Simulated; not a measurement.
# Sn4Nb10Ga2, a composed functional: a self-consistent calculation at fixed positions

Program: an electronic-structure code (development build), plane waves with its own PAW datasets. The cell is a known structure type with other elements put in, at an estimated volume. It was generated, and needn't be a real material.

## Input

Lengths are in Å, energies in eV and positions fractional. Keys for the starting density, mixing and convergence are left out.

```yaml
crystal:
  lattice:
    - [0.0, 0.0, 5.159574]
    - [5.29263, -5.29263, 2.579787]
    - [5.29263, 5.29263, -2.579787]
  atoms:
    - { symbol: Sn, position: [0.6683, 0.5, 0.8366] }
    - { symbol: Sn, position: [0.1683, 0.1634, 0.5] }
    - { symbol: Sn, position: [0.3317, 0.5, 0.1634] }
    - { symbol: Sn, position: [0.8317, 0.8366, 0.5] }
    - { symbol: Nb, position: [0.21346, 0.85692, 0.28384] }
    - { symbol: Nb, position: [0.07038, 0.71616, 0.85692] }
    - { symbol: Nb, position: [0.78654, 0.14308, 0.71616] }
    - { symbol: Nb, position: [0.92962, 0.28384, 0.14308] }
    - { symbol: Nb, position: [0.28654, 0.28384, 0.85692] }
    - { symbol: Nb, position: [0.42962, 0.85692, 0.71616] }
    - { symbol: Nb, position: [0.71346, 0.71616, 0.14308] }
    - { symbol: Nb, position: [0.57038, 0.14308, 0.28384] }
    - { symbol: Nb, position: [0.75, 0.5, 0.5] }
    - { symbol: Nb, position: [0.25, 0.5, 0.5] }
    - { symbol: Ga, position: [0.25, 0.0, 0.0] }
    - { symbol: Ga, position: [0.75, 0.0, 0.0] }
kpoints:
  mp_grid: { grid: [4, 3, 3], shift: [0.5, 0.5, 0.5] }
magnetization:
  spin_polarized: false
scf:
  occupations: { method: fermi_dirac, width: 0.0649 }
  lower_state_search: "off"
hamiltonian:
  pseudopotentials: { kind: paw }
  xc: { exchange: { b88: 0.71, slater: 0.29 }, correlation: pbe }
basis:
  ecutwfc: 420
```

## Result

- Free energy: -76618.7273 eV per cell, -4788.6705 eV per atom (its zero depends on the PAW datasets)
- Energy extrapolated to zero smearing: -76618.6706 eV per cell
- Valence electrons: 212
- k-points at the start of the run: 12
- Spin: not polarised

Electrons near each atom are the smooth valence density's integral over a sphere (radii in Å: Sn 1.40, Nb 1.40, Ga 1.40). The spheres may overlap, only waves up to 11 Å⁻¹ are summed, and the values aren't ionic charges.

| Atom | Electrons |
|---|---|
| Sn 1 | 12.65 |
| Sn 2 | 12.65 |
| Sn 3 | 12.65 |
| Sn 4 | 12.65 |
| Nb 5 | 11.33 |
| Nb 6 | 11.33 |
| Nb 7 | 11.33 |
| Nb 8 | 11.33 |
| Nb 9 | 11.33 |
| Nb 10 | 11.33 |
| Nb 11 | 11.33 |
| Nb 12 | 11.33 |
| Nb 13 | 11.53 |
| Nb 14 | 11.53 |
| Ga 15 | 12.70 |
| Ga 16 | 12.70 |

Long-wave Fourier components of the smooth valence density, as its integral over the cell times exp(-iG·r), in electrons:

| h k l | d, Å | Re | Im |
|---|---|---|---|
| 0 0 1 | 7.485 | 7.97 | 0.00 |
| 0 1 0 | 7.485 | 7.97 | 0.00 |
| 0 1 1 | 5.293 | 8.93 | 0.00 |
| 0 1 -1 | 5.293 | 8.93 | 0.00 |
| 0 0 2 | 3.743 | 9.24 | 0.00 |
| 0 2 0 | 3.743 | 9.24 | 0.00 |
| 1 0 1 | 3.488 | -9.68 | 0.00 |
| 1 0 -2 | 3.488 | 9.67 | 0.00 |
| 1 1 1 | 3.488 | 9.68 | 0.00 |
| 1 1 -2 | 3.488 | -9.68 | 0.00 |
| 1 2 0 | 3.488 | -9.67 | 0.00 |
| 1 2 -1 | 3.488 | 9.68 | 0.00 |
| 1 -1 0 | 3.488 | 9.68 | 0.00 |
| 1 -1 -1 | 3.488 | -9.68 | 0.00 |

This state isn't known to be the ground state.
